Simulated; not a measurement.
# Sm2In2Au2, PBE: a self-consistent calculation at fixed positions

Program: an electronic-structure code (development build), plane waves with its own PAW datasets. The cell is a known structure type with other elements put in, then strained and with its atoms displaced. It was generated, and needn't be a real material.

## Input

Lengths are in Å, energies in eV and positions fractional. Keys for the starting density, mixing and convergence are left out.

```yaml
crystal:
  lattice:
    - [2.470483, 4.041457, 0.007715]
    - [-2.304124, 3.94541, 0.059449]
    - [-0.084447, 0.063297, 7.530444]
  atoms:
    - { symbol: Sm, position: [0.009921, 3.2e-05, 0.023213] }
    - { symbol: Sm, position: [8.3e-05, 0.987996, 0.539269] }
    - { symbol: In, position: [0.681069, 0.665162, 0.802389] }
    - { symbol: In, position: [0.304114, 0.338533, 0.294723] }
    - { symbol: Au, position: [0.673053, 0.662568, 0.214351] }
    - { symbol: Au, position: [0.329925, 0.330033, 0.721214] }
kpoints:
  mp_grid: { grid: [4, 5, 3], shift: [0.0, 0.5, 0.0] }
magnetization:
  spin_polarized: false
scf:
  occupations: { method: fermi_dirac }
  lower_state_search: "off"
hamiltonian:
  pseudopotentials: { kind: paw }
  xc: pbe
basis:
  ecutwfc: 420
```

## Result

- Free energy: -53978.1414 eV per cell, -8996.3569 eV per atom (its zero depends on the PAW datasets)
- Energy extrapolated to zero smearing: -53977.3569 eV per cell
- Valence electrons: 96
- k-points at the start of the run: 31
- Spin: not polarised

Electrons near each atom are the smooth valence density's integral over a sphere (radii in Å: Sm 1.40, In 1.40, Au 1.40). The spheres may overlap, only waves up to 11 Å⁻¹ are summed, and the values aren't ionic charges.

| Atom | Electrons |
|---|---|
| Sm 1 | 13.71 |
| Sm 2 | 13.71 |
| In 3 | 11.64 |
| In 4 | 11.60 |
| Au 5 | 17.92 |
| Au 6 | 17.94 |

Long-wave Fourier components of the smooth valence density, as its integral over the cell times exp(-iG·r), in electrons:

| h k l | d, Å | Re | Im |
|---|---|---|---|
| 0 0 1 | 7.528 | 1.56 | 1.39 |
| 1 0 0 | 4.171 | 1.29 | -0.91 |
| 0 1 0 | 4.022 | -2.32 | 0.61 |
| 1 1 0 | 3.990 | -4.44 | -0.47 |
| 0 0 2 | 3.764 | -20.9 | -8.62 |
| 1 0 -1 | 3.665 | -8.25 | 9.06 |
| 1 0 1 | 3.632 | 7.37 | 9.15 |
| 0 1 1 | 3.590 | 8.07 | 10.1 |
| 1 1 1 | 3.552 | -9.46 | -8.95 |
| 0 1 -1 | 3.507 | -8.59 | 6.61 |
| 1 1 -1 | 3.501 | 9.15 | -11.1 |
| 1 0 -2 | 2.809 | 28.5 | 5.51 |
| 0 1 2 | 2.787 | 31.1 | -4.64 |
| 1 0 2 | 2.780 | 28.7 | -4.81 |

This state isn't known to be the ground state.
